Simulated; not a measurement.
# TlCs2F5Bi, PBEsol: a self-consistent calculation at fixed positions

Program: an electronic-structure code (development build), plane waves with its own PAW datasets. The cell is a crystal's, with a point defect. It was generated, and needn't be a real material.

## Input

Lengths are in Å, energies in eV and positions fractional. Keys for the starting density, mixing and convergence are left out.

```yaml
crystal:
  lattice:
    - [0.019643, 4.865646, 4.904849]
    - [4.811276, -0.021057, 4.94555]
    - [4.715782, 4.810852, 0.074438]
  atoms:
    - { symbol: Tl, position: [0.503679, 0.490712, 0.508155] }
    - { symbol: Cs, position: [0.2503, 0.258968, 0.247329] }
    - { symbol: Cs, position: [0.757073, 0.756233, 0.741162] }
    - { symbol: F, position: [0.778465, 0.21554, 0.235001] }
    - { symbol: F, position: [0.218474, 0.767467, 0.24081] }
    - { symbol: F, position: [0.23693, 0.76507, 0.765285] }
    - { symbol: F, position: [0.765721, 0.237913, 0.757589] }
    - { symbol: F, position: [0.234989, 0.226775, 0.767128] }
    - { symbol: Bi, position: [0.995509, 0.011511, 0.990338] }
kpoints:
  mp_grid: { grid: [3, 3, 4], shift: [0.5, 0.5, 0.0] }
magnetization:
  spin_polarized: false
scf:
  occupations: { method: fermi_dirac }
  lower_state_search: "off"
hamiltonian:
  pseudopotentials: { kind: paw }
  xc: pbesol
basis:
  ecutwfc: 420
```

## Result

- Free energy: -38716.6324 eV per cell, -4301.8480 eV per atom (its zero depends on the PAW datasets)
- Energy extrapolated to zero smearing: -38716.5924 eV per cell
- Valence electrons: 81
- k-points at the start of the run: 19
- Spin: not polarised

Electrons near each atom are the smooth valence density's integral over a sphere (radii in Å: Tl 1.40, Cs 1.40, F 0.96, Bi 1.40). The spheres may overlap, only waves up to 11 Å⁻¹ are summed, and the values aren't ionic charges.

| Atom | Electrons |
|---|---|
| Tl 1 | 11.18 |
| Cs 2 | 6.67 |
| Cs 3 | 6.67 |
| F 4 | 6.69 |
| F 5 | 6.65 |
| F 6 | 6.67 |
| F 7 | 6.67 |
| F 8 | 6.65 |
| Bi 9 | 12.76 |

Long-wave Fourier components of the smooth valence density, as its integral over the cell times exp(-iG·r), in electrons:

| h k l | d, Å | Re | Im |
|---|---|---|---|
| 0 1 0 | 5.638 | 5.54 | -7.79 |
| 1 1 1 | 5.603 | 5.38 | -6.07 |
| 1 0 0 | 5.573 | 5.96 | -5.98 |
| 0 0 1 | 5.489 | 3.78 | 7.71 |
| 1 1 0 | 4.887 | 29.4 | -0.26 |
| 1 0 1 | 4.848 | 16.5 | -1.30 |
| 0 1 1 | 4.752 | 16.8 | -0.56 |
| 2 1 1 | 3.454 | 19.1 | -3.07 |
| 1 2 1 | 3.449 | 19.2 | -2.93 |
| 0 1 -1 | 3.429 | 18.5 | -1.42 |
| 1 -1 0 | 3.421 | 7.59 | 0.60 |
| 1 1 2 | 3.367 | 6.85 | -0.25 |
| 1 0 -1 | 3.367 | 18.3 | -0.60 |
| 2 2 1 | 2.958 | 2.25 | 4.96 |

This state isn't known to be the ground state.
